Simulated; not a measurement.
# Sr8P8, a composed functional: a self-consistent calculation at fixed positions

Program: an electronic-structure code (development build), plane waves with its own PAW datasets. The cell is a known structure type with other elements put in, at an estimated volume. It was generated, and needn't be a real material.

## Input

Lengths are in Å, energies in eV and positions fractional. Keys for the starting density, mixing and convergence are left out.

```yaml
crystal:
  lattice:
    - [6.568076, 0.0, 0.0]
    - [0.0, 5.812665, 0.0]
    - [0.875289, 0.0, 10.639284]
  atoms:
    - { symbol: Sr, position: [0.8852, 0.3876, 0.3299] }
    - { symbol: Sr, position: [0.6148, 0.8876, 0.1701] }
    - { symbol: Sr, position: [0.1148, 0.6124, 0.6701] }
    - { symbol: Sr, position: [0.3852, 0.1124, 0.8299] }
    - { symbol: Sr, position: [0.1964, 0.6597, 0.0293] }
    - { symbol: Sr, position: [0.3036, 0.1597, 0.4707] }
    - { symbol: Sr, position: [0.8036, 0.3403, 0.9707] }
    - { symbol: Sr, position: [0.6964, 0.8403, 0.5293] }
    - { symbol: P, position: [0.02452, 0.8952, 0.29198] }
    - { symbol: P, position: [0.47548, 0.3952, 0.20802] }
    - { symbol: P, position: [0.97548, 0.1048, 0.70802] }
    - { symbol: P, position: [0.52452, 0.6048, 0.79198] }
    - { symbol: P, position: [0.19248, 0.1565, 0.11252] }
    - { symbol: P, position: [0.30752, 0.6565, 0.38748] }
    - { symbol: P, position: [0.80752, 0.8435, 0.88748] }
    - { symbol: P, position: [0.69248, 0.3435, 0.61252] }
kpoints:
  mp_grid: { grid: [3, 3, 2], shift: [0.5, 0.0, 0.0] }
magnetization:
  spin_polarized: false
scf:
  occupations: { method: fermi_dirac }
  lower_state_search: "off"
hamiltonian:
  pseudopotentials: { kind: paw }
  xc: { exchange: { rpbe: 0.26, pbe: 0.74 }, correlation: pbe }
basis:
  ecutwfc: 420
```

## Result

- Free energy: -34428.9232 eV per cell, -2151.8077 eV per atom (its zero depends on the PAW datasets)
- Energy extrapolated to zero smearing: -34428.7172 eV per cell
- Valence electrons: 120
- k-points at the start of the run: 8
- Spin: not polarised

Electrons near each atom are the smooth valence density's integral over a sphere (radii in Å: Sr 1.40, P 1.39). The spheres may overlap, only waves up to 11 Å⁻¹ are summed, and the values aren't ionic charges.

| Atom | Electrons |
|---|---|
| Sr 1 | 8.11 |
| Sr 2 | 8.11 |
| Sr 3 | 8.11 |
| Sr 4 | 8.11 |
| Sr 5 | 8.12 |
| Sr 6 | 8.12 |
| Sr 7 | 8.12 |
| Sr 8 | 8.12 |
| P 9 | 4.40 |
| P 10 | 4.40 |
| P 11 | 4.40 |
| P 12 | 4.40 |
| P 13 | 4.36 |
| P 14 | 4.36 |
| P 15 | 4.36 |
| P 16 | 4.36 |

Long-wave Fourier components of the smooth valence density, as its integral over the cell times exp(-iG·r), in electrons:

| h k l | d, Å | Re | Im |
|---|---|---|---|
| 1 0 1 | 5.791 | -0.05 | 0.00 |
| 1 0 -1 | 5.382 | -1.86 | 0.00 |
| 0 0 2 | 5.320 | 1.29 | 0.00 |
| 0 1 1 | 5.101 | -1.61 | 0.00 |
| 0 1 -1 | 5.101 | -1.61 | 0.00 |
| 1 1 0 | 4.346 | -7.09 | 0.00 |
| 1 -1 0 | 4.346 | -7.09 | 0.00 |
| 1 1 1 | 4.103 | 2.33 | 0.00 |
| 1 -1 1 | 4.103 | -2.33 | 0.00 |
| 1 1 -1 | 3.949 | 11.5 | 0.00 |
| 1 -1 -1 | 3.949 | -11.5 | 0.00 |
| 0 1 2 | 3.924 | 7.89 | 0.00 |
| 0 1 -2 | 3.924 | -7.89 | 0.00 |
| 1 1 2 | 3.459 | 5.90 | 0.00 |

This state isn't known to be the ground state.
